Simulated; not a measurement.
# CuSe2Rb, r2SCAN: a self-consistent calculation at fixed positions

Program: an electronic-structure code (development build), plane waves with its own PAW datasets. The cell is a known structure type with other elements put in, then strained and with its atoms displaced. It was generated, and needn't be a real material.

## Input

Lengths are in Å, energies in eV and positions fractional. Keys for the starting density, mixing and convergence are left out.

```yaml
crystal:
  lattice:
    - [4.237357, 0.01887, 0.013517]
    - [-2.102337, 3.627028, -0.000615]
    - [-2.089183, 1.215341, 7.475771]
  atoms:
    - { symbol: Cu, position: [0.491868, 0.49251, 0.503489] }
    - { symbol: Se, position: [0.207009, 0.762541, 0.68701] }
    - { symbol: Se, position: [0.772916, 0.235575, 0.305844] }
    - { symbol: Rb, position: [0.01044, 0.014727, 0.009759] }
kpoints:
  mp_grid: { grid: [5, 5, 3], shift: [0.0, 0.5, 0.5] }
magnetization:
  spin_polarized: false
scf:
  occupations: { method: gaussian, width: 0.2254 }
  lower_state_search: "off"
hamiltonian:
  pseudopotentials: { kind: paw }
  xc: r2scan
basis:
  ecutwfc: 500
```

## Result

- Free energy: -20866.3636 eV per cell, -5216.5909 eV per atom (its zero depends on the PAW datasets)
- Energy extrapolated to zero smearing: -20866.2716 eV per cell
- Valence electrons: 60
- k-points at the start of the run: 38
- Spin: not polarised

Electrons near each atom are the smooth valence density's integral over a sphere (radii in Å: Cu 1.40, Se 1.40, Rb 1.40). The spheres may overlap, only waves up to 11 Å⁻¹ are summed, and the values aren't ionic charges.

| Atom | Electrons |
|---|---|
| Cu 1 | 17.96 |
| Se 2 | 14.82 |
| Se 3 | 14.83 |
| Rb 4 | 7.48 |

Long-wave Fourier components of the smooth valence density, as its integral over the cell times exp(-iG·r), in electrons:

| h k l | d, Å | Re | Im |
|---|---|---|---|
| 0 0 1 | 7.480 | -21.3 | -0.33 |
| 0 0 2 | 3.740 | 2.83 | -2.14 |
| 1 0 0 | 3.631 | -5.46 | -0.81 |
| 1 -1 -1 | 3.598 | -8.50 | 0.10 |
| 0 1 0 | 3.588 | -8.42 | -1.20 |
| 1 0 -1 | 3.485 | -3.16 | 0.15 |
| 1 -1 0 | 3.472 | -2.44 | -1.11 |
| 0 1 1 | 3.463 | -2.55 | -1.01 |
| 1 0 1 | 3.085 | 37.4 | 1.46 |
| 1 -1 -2 | 3.052 | 38.5 | 1.57 |
| 0 1 -1 | 3.047 | 38.5 | 0.55 |
| 1 -1 1 | 2.836 | 2.56 | 1.16 |
| 1 0 -2 | 2.834 | 0.48 | -0.94 |
| 0 1 2 | 2.830 | 2.43 | -0.20 |

This state isn't known to be the ground state.
